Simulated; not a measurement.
# Na3FCl, revPBE0: a self-consistent calculation at fixed positions

Program: an electronic-structure code (development build), plane waves with its own PAW datasets. The cell is a known structure type with other elements put in, at an estimated volume. It was generated, and needn't be a real material.

## Input

Lengths are in Å, energies in eV and positions fractional. Keys for the starting density, mixing and convergence are left out.

```yaml
crystal:
  lattice:
    - [4.561832, 0.0, 0.0]
    - [0.0, 4.561832, 0.0]
    - [0.0, 0.0, 4.561832]
  atoms:
    - { symbol: Na, position: [0.5, 0.0, 0.5] }
    - { symbol: Na, position: [0.0, 0.5, 0.5] }
    - { symbol: Na, position: [0.5, 0.5, 0.0] }
    - { symbol: F, position: [0.5, 0.5, 0.5] }
    - { symbol: Cl, position: [0.0, 0.0, 0.0] }
kpoints:
  mp_grid: { grid: [2, 2, 2], shift: [0, 0, 0] }
magnetization:
  spin_polarized: false
scf:
  occupations: { method: gaussian, width: 0.0292 }
hamiltonian:
  pseudopotentials: { kind: paw }
  xc: revpbe0
basis:
  ecutwfc: 420
```

## Result

The hybrid ran on the mesh above. Its free energy and density were then corrected to a 4×4×4 mesh, by adding the change that a revPBE run showed between the two meshes.

- Free energy: -6361.0022 eV per cell, -1272.2004 eV per atom (its zero depends on the PAW datasets)
- Valence electrons: 41
- k-points at the start of the run: 4
- Spin: not polarised

Electrons near each atom are the smooth valence density's integral over a sphere (radii in Å: Na 1.40, F 0.96, Cl 1.28). The spheres may overlap, only waves up to 11 Å⁻¹ are summed, and the values aren't ionic charges.

| Atom | Electrons |
|---|---|
| Na 1 | 8.32 |
| Na 2 | 8.32 |
| Na 3 | 8.32 |
| F 4 | 6.77 |
| Cl 5 | 6.19 |

Long-wave Fourier components of the smooth valence density, as its integral over the cell times exp(-iG·r), in electrons:

| h k l | d, Å | Re | Im |
|---|---|---|---|
| 0 0 1 | 4.562 | -8.72 | 0.00 |
| 0 1 0 | 4.562 | -8.72 | 0.00 |
| 1 0 0 | 4.562 | -8.72 | 0.00 |
| 0 1 1 | 3.226 | 2.83 | 0.00 |
| 0 1 -1 | 3.226 | 2.83 | 0.00 |
| 1 0 1 | 3.226 | 2.83 | 0.00 |
| 1 0 -1 | 3.226 | 2.83 | 0.00 |
| 1 1 0 | 3.226 | 2.83 | 0.00 |
| 1 -1 0 | 3.226 | 2.83 | 0.00 |
| 1 1 1 | 2.634 | 16.5 | 0.00 |
| 1 1 -1 | 2.634 | 16.5 | 0.00 |
| 1 -1 1 | 2.634 | 16.5 | 0.00 |
| 1 -1 -1 | 2.634 | 16.5 | 0.00 |
| 0 0 2 | 2.281 | 24.1 | 0.00 |

This state isn't known to be the ground state.
